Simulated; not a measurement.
# O2Br2Bi2, r2SCAN: a self-consistent calculation at fixed positions

Program: an electronic-structure code (development build), plane waves with its own PAW datasets. The cell is strained, with displaced atoms. It was generated, and needn't be a real material.

## Input

Lengths are in Å, energies in eV and positions fractional. Keys for the starting density, mixing and convergence are left out.

```yaml
crystal:
  lattice:
    - [3.946501, 0.00372, 0.021245]
    - [0.00372, 3.958078, -0.016723]
    - [0.043822, -0.034494, 8.218727]
  atoms:
    - { symbol: O, position: [0.001547, 0.984197, 0.00623] }
    - { symbol: O, position: [0.51133, 0.514807, 0.997888] }
    - { symbol: Br, position: [0.005361, 0.490268, 0.649888] }
    - { symbol: Br, position: [0.486109, 0.002986, 0.359366] }
    - { symbol: Bi, position: [0.015979, 0.492302, 0.144555] }
    - { symbol: Bi, position: [0.499744, 0.985467, 0.851887] }
kpoints:
  mp_grid: { grid: [5, 5, 3], shift: [0.0, 0.5, 0.5] }
magnetization:
  spin_polarized: false
scf:
  occupations: { method: methfessel_paxton, width: 0.2494 }
  lower_state_search: "off"
hamiltonian:
  pseudopotentials: { kind: paw }
  xc: r2scan
basis:
  ecutwfc: 500
```

## Result

- Free energy: -31547.0402 eV per cell, -5257.8400 eV per atom (its zero depends on the PAW datasets)
- Energy extrapolated to zero smearing: -31547.0402 eV per cell
- Valence electrons: 56
- k-points at the start of the run: 38
- Spin: not polarised

Electrons near each atom are the smooth valence density's integral over a sphere (radii in Å: O 0.95, Br 1.40, Bi 1.40). The spheres may overlap, only waves up to 11 Å⁻¹ are summed, and the values aren't ionic charges.

| Atom | Electrons |
|---|---|
| O 1 | 5.70 |
| O 2 | 5.71 |
| Br 3 | 6.07 |
| Br 4 | 6.07 |
| Bi 5 | 12.59 |
| Bi 6 | 12.57 |

Long-wave Fourier components of the smooth valence density, as its integral over the cell times exp(-iG·r), in electrons:

| h k l | d, Å | Re | Im |
|---|---|---|---|
| 0 0 1 | 8.218 | 20.1 | 0.23 |
| 0 0 2 | 4.109 | 2.69 | -0.23 |
| 0 1 0 | 3.958 | -0.02 | 1.06 |
| 1 0 0 | 3.946 | -0.03 | -1.19 |
| 0 1 -1 | 3.578 | 0.49 | -6.89 |
| 1 0 1 | 3.572 | -0.55 | -8.75 |
| 0 1 1 | 3.554 | -1.22 | 9.56 |
| 1 0 -1 | 3.543 | 1.18 | 8.76 |
| 0 1 -2 | 2.863 | 1.03 | -18.1 |
| 1 0 2 | 2.862 | -0.55 | -19.3 |
| 0 1 2 | 2.839 | -1.08 | 19.5 |
| 1 0 -2 | 2.831 | 0.60 | 20.0 |
| 1 1 0 | 2.797 | -10.9 | -0.85 |
| 1 -1 0 | 2.792 | -10.7 | 1.30 |

This state isn't known to be the ground state.
